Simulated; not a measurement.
# Rb4F4, a composed functional: a self-consistent calculation at fixed positions

Program: an electronic-structure code (development build), plane waves with its own PAW datasets. The cell is strained, with displaced atoms. It was generated, and needn't be a real material.

## Input

Lengths are in Å, energies in eV and positions fractional. Keys for the starting density, mixing and convergence are left out.

```yaml
crystal:
  lattice:
    - [-5.618033, 0.149296, 0.048432]
    - [-0.048432, -0.069306, 5.356658]
    - [-2.982529, 5.552835, 2.633238]
  atoms:
    - { symbol: Rb, position: [0.001591, 0.000867, 0.038818] }
    - { symbol: Rb, position: [0.500659, 0.513193, 0.004126] }
    - { symbol: Rb, position: [0.224313, 0.764982, 0.475907] }
    - { symbol: Rb, position: [0.780492, 0.224201, 0.476784] }
    - { symbol: F, position: [0.284099, 0.277821, 0.497624] }
    - { symbol: F, position: [0.743776, 0.75594, 0.500479] }
    - { symbol: F, position: [0.01204, 0.533069, 0.007658] }
    - { symbol: F, position: [0.545059, 0.043881, 0.939138] }
kpoints:
  mp_grid: { grid: [2, 2, 2], shift: [0, 0, 0] }
magnetization:
  spin_polarized: false
scf:
  occupations: { method: fermi_dirac, width: 0.0823 }
hamiltonian:
  pseudopotentials: { kind: paw }
  xc:
    exchange: pbe
    correlation: pbe
    exx: { coeff: 0.132, omega: 0.213 }
basis:
  ecutwfc: 420
```

## Result

The hybrid ran on the mesh above. Its free energy and density were then corrected to a 4×4×3 mesh, by adding the change that a PBE run showed between the two meshes.

- Free energy: -16316.8877 eV per cell, -2039.6110 eV per atom (its zero depends on the PAW datasets)
- Valence electrons: 64
- k-points at the start of the run: 8
- Spin: not polarised

Electrons near each atom are the smooth valence density's integral over a sphere (radii in Å: Rb 1.40, F 0.96). The spheres may overlap, only waves up to 11 Å⁻¹ are summed, and the values aren't ionic charges.

| Atom | Electrons |
|---|---|
| Rb 1 | 7.52 |
| Rb 2 | 7.51 |
| Rb 3 | 7.50 |
| Rb 4 | 7.55 |
| F 5 | 6.71 |
| F 6 | 6.74 |
| F 7 | 6.72 |
| F 8 | 6.72 |

Long-wave Fourier components of the smooth valence density, as the integral over the cell of the density times exp(-iG·r), in electrons:

| h k l | d, Å | Re | Im |
|---|---|---|---|
| 0 0 1 | 5.505 | -0.56 | -1.72 |
| 1 0 1 | 5.112 | -0.97 | -3.42 |
| 1 0 0 | 4.894 | 0.83 | 1.45 |
| 0 1 0 | 4.866 | 0.64 | 0.15 |
| 0 1 1 | 4.767 | -0.76 | 1.18 |
| 1 1 1 | 3.910 | -0.06 | -3.02 |
| 1 -1 0 | 3.838 | 0.55 | 0.38 |
| 1 -1 1 | 3.234 | -5.13 | -2.91 |
| 1 1 2 | 3.216 | -5.18 | 3.02 |
| 1 1 0 | 3.161 | -3.62 | 6.51 |
| 1 0 2 | 3.151 | 0.35 | -4.96 |
| 1 -1 -1 | 3.069 | -5.58 | 0.85 |
| 0 1 -1 | 3.065 | -1.48 | -1.27 |
| 1 0 -1 | 2.998 | 1.12 | 4.28 |

This state isn't known to be the ground state.
